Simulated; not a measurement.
# La2B3C4, PBE: a self-consistent calculation at fixed positions

Program: an electronic-structure code (development build), plane waves with its own PAW datasets. The cell is a crystal's, with a point defect. It was generated, and needn't be a real material.

## Input

Lengths are in Å, energies in eV and positions fractional. Keys for the starting density, mixing and convergence are left out.

```yaml
crystal:
  lattice:
    - [5.404788, 0.014343, -0.001752]
    - [0.014343, 5.240781, 0.178711]
    - [-0.001284, 0.130963, 3.851217]
  atoms:
    - { symbol: La, position: [0.025917, 0.001793, 0.998721] }
    - { symbol: La, position: [0.512786, 0.532434, 0.036754] }
    - { symbol: B, position: [0.336005, 0.857991, 0.466138] }
    - { symbol: B, position: [0.129302, 0.356467, 0.520478] }
    - { symbol: B, position: [0.622918, 0.134487, 0.481691] }
    - { symbol: C, position: [0.170138, 0.650661, 0.530932] }
    - { symbol: C, position: [0.363312, 0.142001, 0.521978] }
    - { symbol: C, position: [0.833603, 0.307212, 0.472881] }
    - { symbol: C, position: [0.665406, 0.857332, 0.482395] }
kpoints:
  mp_grid: { grid: [4, 4, 5], shift: [0.5, 0.5, 0.0] }
magnetization:
  spin_polarized: false
scf:
  occupations: { method: fermi_dirac }
  lower_state_search: "off"
hamiltonian:
  pseudopotentials: { kind: paw }
  xc: pbe
basis:
  ecutwfc: 420
```

## Result

- Free energy: -13970.1060 eV per cell, -1552.2340 eV per atom (its zero depends on the PAW datasets)
- Energy extrapolated to zero smearing: -13970.0403 eV per cell
- Valence electrons: 47
- k-points at the start of the run: 40
- Spin: not polarised

Electrons near each atom are the smooth valence density's integral over a sphere (radii in Å: La 1.40, B 1.15, C 1.06). The spheres may overlap, only waves up to 11 Å⁻¹ are summed, and the values aren't ionic charges.

| Atom | Electrons |
|---|---|
| La 1 | 8.39 |
| La 2 | 8.34 |
| B 3 | 4.04 |
| B 4 | 3.54 |
| B 5 | 4.50 |
| C 6 | 4.16 |
| C 7 | 4.42 |
| C 8 | 4.06 |
| C 9 | 3.95 |

Long-wave Fourier components of the smooth valence density, as its integral over the cell times exp(-iG·r), in electrons:

| h k l | d, Å | Re | Im |
|---|---|---|---|
| 1 0 0 | 5.405 | -1.94 | -2.34 |
| 0 1 0 | 5.232 | 2.79 | -0.64 |
| 0 0 1 | 3.845 | -6.04 | -1.53 |
| 1 1 0 | 3.769 | 7.13 | -1.75 |
| 1 -1 0 | 3.749 | 3.53 | 1.95 |
| 0 1 1 | 3.204 | -1.43 | 2.78 |
| 1 0 -1 | 3.134 | -0.04 | -0.79 |
| 1 0 1 | 3.131 | 2.75 | 2.03 |
| 0 1 -1 | 3.002 | -1.64 | 1.56 |
| 1 1 1 | 2.759 | 8.42 | -3.32 |
| 1 -1 -1 | 2.753 | 11.7 | -1.00 |
| 2 0 0 | 2.702 | 2.07 | -2.55 |
| 1 1 -1 | 2.629 | 9.42 | -1.01 |
| 1 -1 1 | 2.620 | 11.5 | -1.65 |

This state isn't known to be the ground state.
